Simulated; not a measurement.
# Sn8Pr4Ir4, PBE: a self-consistent calculation at fixed positions

Program: an electronic-structure code (development build), plane waves with its own PAW datasets. The cell is a known structure type with other elements put in, then strained and with its atoms displaced. It was generated, and needn't be a real material.

## Input

Lengths are in Å, energies in eV and positions fractional. Keys for the starting density, mixing and convergence are left out.

```yaml
crystal:
  lattice:
    - [0.364992, 0.133666, 9.360187]
    - [4.540388, 0.073433, 0.173385]
    - [2.22594, 8.233579, -4.473865]
  atoms:
    - { symbol: Sn, position: [0.591337, 0.451529, 0.17956] }
    - { symbol: Sn, position: [0.418503, 0.589368, 0.830059] }
    - { symbol: Pr, position: [0.729455, 0.75293, 0.442184] }
    - { symbol: Pr, position: [0.26742, 0.229394, 0.561491] }
    - { symbol: Sn, position: [0.6487, 0.210953, 0.580871] }
    - { symbol: Sn, position: [0.063875, 0.841237, 0.405306] }
    - { symbol: Sn, position: [0.349117, 0.802318, 0.420994] }
    - { symbol: Sn, position: [0.924153, 0.180922, 0.60083] }
    - { symbol: Ir, position: [0.391095, 0.348088, 0.282968] }
    - { symbol: Ir, position: [0.106982, 0.632931, 0.71006] }
    - { symbol: Ir, position: [0.604873, 0.68612, 0.711853] }
    - { symbol: Ir, position: [0.921213, 0.34655, 0.282767] }
    - { symbol: Sn, position: [0.069484, 0.380262, 0.149567] }
    - { symbol: Sn, position: [0.931701, 0.549774, 0.863417] }
    - { symbol: Pr, position: [0.269842, 0.001059, 0.008595] }
    - { symbol: Pr, position: [0.739031, 0.995863, 0.021787] }
kpoints:
  mp_grid: { grid: [3, 4, 2], shift: [0.5, 0.0, 0.0] }
magnetization:
  spin_polarized: false
scf:
  occupations: { method: fermi_dirac }
  lower_state_search: "off"
hamiltonian:
  pseudopotentials: { kind: paw }
  xc: pbe
basis:
  ecutwfc: 420
```

## Result

- Free energy: -123673.8312 eV per cell, -7729.6144 eV per atom (its zero depends on the PAW datasets)
- Energy extrapolated to zero smearing: -123672.9973 eV per cell
- Valence electrons: 232
- k-points at the start of the run: 14
- Spin: not polarised

Electrons near each atom are the smooth valence density's integral over a sphere (radii in Å: Sn 1.40, Pr 1.40, Ir 1.40). The spheres may overlap, only waves up to 11 Å⁻¹ are summed, and the values aren't ionic charges.

| Atom | Electrons |
|---|---|
| Sn 1 | 12.54 |
| Sn 2 | 12.56 |
| Pr 3 | 10.70 |
| Pr 4 | 10.66 |
| Sn 5 | 12.69 |
| Sn 6 | 12.88 |
| Sn 7 | 12.65 |
| Sn 8 | 12.67 |
| Ir 9 | 16.10 |
| Ir 10 | 16.09 |
| Ir 11 | 16.13 |
| Ir 12 | 16.45 |
| Sn 13 | 12.91 |
| Sn 14 | 12.58 |
| Pr 15 | 10.36 |
| Pr 16 | 10.36 |

Long-wave Fourier components of the smooth valence density, as its integral over the cell times exp(-iG·r), in electrons:

| h k l | d, Å | Re | Im |
|---|---|---|---|
| 0 0 1 | 8.258 | -28.6 | -2.67 |
| 1 0 0 | 8.223 | 5.98 | -1.26 |
| 1 0 -1 | 8.036 | 4.55 | 2.55 |
| 1 0 1 | 4.799 | -6.95 | -1.59 |
| 1 0 -2 | 4.688 | -12.0 | 1.25 |
| 2 0 -1 | 4.668 | -15.2 | 4.75 |
| 0 1 1 | 4.402 | -43.2 | -2.17 |
| 0 1 0 | 4.333 | -31.7 | -1.88 |
| 1 1 0 | 4.202 | 4.80 | -9.28 |
| 0 0 2 | 4.129 | -17.1 | -4.40 |
| 2 0 0 | 4.112 | 13.8 | -0.88 |
| 2 0 -2 | 4.018 | 1.63 | -2.93 |
| 1 -1 -1 | 3.958 | 8.44 | 9.44 |
| 1 1 1 | 3.809 | -17.0 | -3.61 |

This state isn't known to be the ground state.
